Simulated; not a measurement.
# Hf2Re4, a composed functional: a self-consistent calculation at fixed positions

Program: an electronic-structure code (development build), plane waves with its own PAW datasets. The cell is a known structure type with other elements put in, at an estimated volume. It was generated, and needn't be a real material.

## Input

Lengths are in Å, energies in eV and positions fractional. Keys for the starting density, mixing and convergence are left out.

```yaml
crystal:
  lattice:
    - [0.0, 3.677516, 3.677516]
    - [3.677516, 0.0, 3.677516]
    - [3.677516, 3.677516, 0.0]
  atoms:
    - { symbol: Hf, position: [0.0, 0.0, 0.0] }
    - { symbol: Hf, position: [0.25, 0.25, 0.25] }
    - { symbol: Re, position: [0.625, 0.625, 0.625] }
    - { symbol: Re, position: [0.125, 0.625, 0.625] }
    - { symbol: Re, position: [0.625, 0.625, 0.125] }
    - { symbol: Re, position: [0.625, 0.125, 0.625] }
kpoints:
  mp_grid: { grid: [3, 3, 3], shift: [0, 0, 0] }
magnetization:
  spin_polarized: false
scf:
  occupations: { method: fermi_dirac }
hamiltonian:
  pseudopotentials: { kind: paw }
  xc:
    exchange: pbe
    correlation: pbe
    exx: { coeff: 0.316, omega: 0.299 }
basis:
  ecutwfc: 420
```

## Result

The hybrid ran on the mesh above. Its free energy and density were then corrected to a 4×4×4 mesh, by adding the change that a PBE run showed between the two meshes.

- Free energy: -74923.8521 eV per cell, -12487.3087 eV per atom (its zero depends on the PAW datasets)
- Valence electrons: 112
- k-points at the start of the run: 4
- Spin: not polarised

Electrons near each atom are the smooth valence density's integral over a sphere (radii in Å: Hf 1.40, Re 1.40). The spheres may overlap, only waves up to 11 Å⁻¹ are summed, and the values aren't ionic charges.

| Atom | Electrons |
|---|---|
| Hf 1 | 23.99 |
| Hf 2 | 23.99 |
| Re 3 | 14.08 |
| Re 4 | 14.08 |
| Re 5 | 14.08 |
| Re 6 | 14.08 |

Long-wave Fourier components of the smooth valence density, as its integral over the cell times exp(-iG·r), in electrons:

| h k l | d, Å | Re | Im |
|---|---|---|---|
| 0 1 0 | 4.246 | 5.35 | -5.35 |
| 1 0 0 | 4.246 | 5.35 | -5.35 |
| 0 0 1 | 4.246 | 5.35 | -5.35 |
| 1 1 1 | 4.246 | 5.35 | 5.35 |
| 1 -1 0 | 2.600 | 31.2 | 0.00 |
| 0 1 -1 | 2.600 | 31.2 | 0.00 |
| 1 0 -1 | 2.600 | 31.2 | 0.00 |
| 1 2 1 | 2.600 | 31.2 | 0.00 |
| 2 1 1 | 2.600 | 31.2 | 0.00 |
| 1 1 2 | 2.600 | 31.2 | 0.00 |
| 0 2 1 | 2.218 | 21.2 | 21.2 |
| 1 1 -1 | 2.218 | 21.2 | -21.2 |
| 1 2 0 | 2.218 | 21.2 | 21.2 |
| 1 2 2 | 2.218 | 21.2 | -21.2 |

This state isn't known to be the ground state.
